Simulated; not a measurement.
# Y3Ni2O10, a composed functional: a self-consistent calculation at fixed positions

Program: an electronic-structure code (development build), plane waves with its own PAW datasets. The cell is a known structure type with other elements put in, then strained and with its atoms displaced. It was generated, and needn't be a real material.

## Input

Lengths are in Å, energies in eV and positions fractional. Keys for the starting density, mixing and convergence are left out.

```yaml
crystal:
  lattice:
    - [3.918715, 3.761864, -0.171648]
    - [3.91414, -3.757319, 0.014852]
    - [3.121881, 0.148676, -6.185486]
  atoms:
    - { symbol: "Y", position: [0.508934, 0.456474, 0.993061] }
    - { symbol: "Y", position: [0.245845, 0.741243, 0.505851] }
    - { symbol: "Y", position: [0.712359, 0.201543, 0.513794] }
    - { symbol: Ni, position: [0.158842, 0.141645, 0.81276] }
    - { symbol: Ni, position: [0.880951, 0.851893, 0.163283] }
    - { symbol: O, position: [0.899618, 0.877545, 0.883009] }
    - { symbol: O, position: [0.145864, 0.104812, 0.119303] }
    - { symbol: O, position: [0.368466, 0.859835, 0.791366] }
    - { symbol: O, position: [0.085882, 0.594892, 0.21589] }
    - { symbol: O, position: [0.667339, 0.133339, 0.189422] }
    - { symbol: O, position: [0.880858, 0.404853, 0.838763] }
    - { symbol: O, position: [0.36979, 0.416554, 0.73378] }
    - { symbol: O, position: [0.579434, 0.607374, 0.287489] }
    - { symbol: O, position: [0.189198, 0.169459, 0.526396] }
    - { symbol: O, position: [0.821543, 0.808617, 0.461247] }
kpoints:
  mp_grid: { grid: [4, 4, 3], shift: [0.0, 0.5, 0.0] }
magnetization:
  spin_polarized: false
scf:
  occupations: { method: fermi_dirac, width: 0.0683 }
  lower_state_search: "off"
hamiltonian:
  pseudopotentials: { kind: paw }
  xc: { exchange: { b88: 0.48, slater: 0.52 }, correlation: lda }
basis:
  ecutwfc: 420
```

## Result

- Free energy: -28770.4091 eV per cell, -1918.0273 eV per atom (its zero depends on the PAW datasets)
- Energy extrapolated to zero smearing: -28770.2955 eV per cell
- Valence electrons: 129
- k-points at the start of the run: 24
- Spin: not polarised

Electrons near each atom are the smooth valence density's integral over a sphere (radii in Å: Y 1.40, Ni 1.38, O 0.95). The spheres may overlap, only waves up to 11 Å⁻¹ are summed, and the values aren't ionic charges.

| Atom | Electrons |
|---|---|
| Y 1 | 9.10 |
| Y 2 | 8.87 |
| Y 3 | 8.71 |
| Ni 4 | 19.03 |
| Ni 5 | 19.10 |
| O 6 | 5.54 |
| O 7 | 5.51 |
| O 8 | 5.56 |
| O 9 | 5.53 |
| O 10 | 5.56 |
| O 11 | 5.61 |
| O 12 | 5.77 |
| O 13 | 5.64 |
| O 14 | 5.56 |
| O 15 | 5.58 |

Long-wave Fourier components of the smooth valence density, as its integral over the cell times exp(-iG·r), in electrons:

| h k l | d, Å | Re | Im |
|---|---|---|---|
| 0 0 1 | 6.116 | 9.31 | 1.70 |
| 0 1 0 | 5.145 | 15.6 | 0.22 |
| 1 0 0 | 5.037 | 16.4 | -3.39 |
| 1 0 1 | 4.886 | 34.0 | -0.79 |
| 0 1 1 | 4.741 | 24.6 | -1.81 |
| 1 1 1 | 3.894 | 26.3 | -2.05 |
| 1 -1 0 | 3.756 | 31.7 | -6.07 |
| 1 1 0 | 3.460 | 7.72 | 4.87 |
| 0 1 -1 | 3.440 | -19.0 | -2.45 |
| 1 0 -1 | 3.326 | -16.7 | 4.93 |
| 1 -1 1 | 3.273 | 18.1 | -4.40 |
| 1 0 2 | 3.197 | -0.39 | 3.31 |
| 1 -1 -1 | 3.134 | 18.6 | -5.48 |
| 1 1 2 | 3.133 | 35.3 | 3.05 |

This state isn't known to be the ground state.
